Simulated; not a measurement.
# C2AlF5, r2SCAN: a self-consistent calculation at fixed positions

Program: an electronic-structure code (development build), plane waves with its own PAW datasets. The cell is a known structure type with other elements put in, at an estimated volume. It was generated, and needn't be a real material.

## Input

Lengths are in Å, energies in eV and positions fractional. Keys for the starting density, mixing and convergence are left out.

```yaml
crystal:
  lattice:
    - [4.979353, 0.0, 0.0]
    - [0.0, 4.979353, 0.0]
    - [0.0, 0.0, 3.087783]
  atoms:
    - { symbol: C, position: [0.0, 0.5, 0.5] }
    - { symbol: C, position: [0.5, 0.0, 0.5] }
    - { symbol: Al, position: [0.0, 0.0, 0.0] }
    - { symbol: F, position: [0.0, 0.0, 0.5] }
    - { symbol: F, position: [0.219, 0.219, 0.0] }
    - { symbol: F, position: [0.781, 0.219, 0.0] }
    - { symbol: F, position: [0.781, 0.781, 0.0] }
    - { symbol: F, position: [0.219, 0.781, 0.0] }
kpoints:
  mp_grid: { grid: [4, 4, 6], shift: [0.5, 0.5, 0.5] }
magnetization:
  spin_polarized: false
scf:
  occupations: { method: fermi_dirac, width: 0.1499 }
  lower_state_search: "off"
hamiltonian:
  pseudopotentials: { kind: paw }
  xc: r2scan
basis:
  ecutwfc: 500
```

## Result

- Free energy: -5075.2441 eV per cell, -634.4055 eV per atom (its zero depends on the PAW datasets)
- Energy extrapolated to zero smearing: -5075.0522 eV per cell
- Valence electrons: 46
- k-points at the start of the run: 9
- Spin: not polarised

Electrons near each atom are the smooth valence density's integral over a sphere (radii in Å: C 1.06, Al 1.40, F 0.96). The spheres may overlap, only waves up to 11 Å⁻¹ are summed, and the values aren't ionic charges.

| Atom | Electrons |
|---|---|
| C 1 | 2.77 |
| C 2 | 2.77 |
| Al 3 | 12.37 |
| F 4 | 7.11 |
| F 5 | 6.85 |
| F 6 | 6.85 |
| F 7 | 6.85 |
| F 8 | 6.85 |

Long-wave Fourier components of the smooth valence density, as its integral over the cell times exp(-iG·r), in electrons:

| h k l | d, Å | Re | Im |
|---|---|---|---|
| 0 1 0 | 4.979 | 12.9 | 0.00 |
| 1 0 0 | 4.979 | 12.9 | 0.00 |
| 1 1 0 | 3.521 | 2.98 | 0.00 |
| 1 -1 0 | 3.521 | 2.98 | 0.00 |
| 0 0 1 | 3.088 | 13.2 | 0.00 |
| 0 1 1 | 2.624 | -0.89 | 0.00 |
| 0 1 -1 | 2.624 | -0.89 | 0.00 |
| 1 0 1 | 2.624 | -0.89 | 0.00 |
| 1 0 -1 | 2.624 | -0.89 | 0.00 |
| 0 2 0 | 2.490 | -9.92 | 0.00 |
| 2 0 0 | 2.490 | -9.92 | 0.00 |
| 1 1 1 | 2.321 | -1.13 | 0.00 |
| 1 1 -1 | 2.321 | -1.13 | 0.00 |
| 1 -1 1 | 2.321 | -1.13 | 0.00 |

This state isn't known to be the ground state.
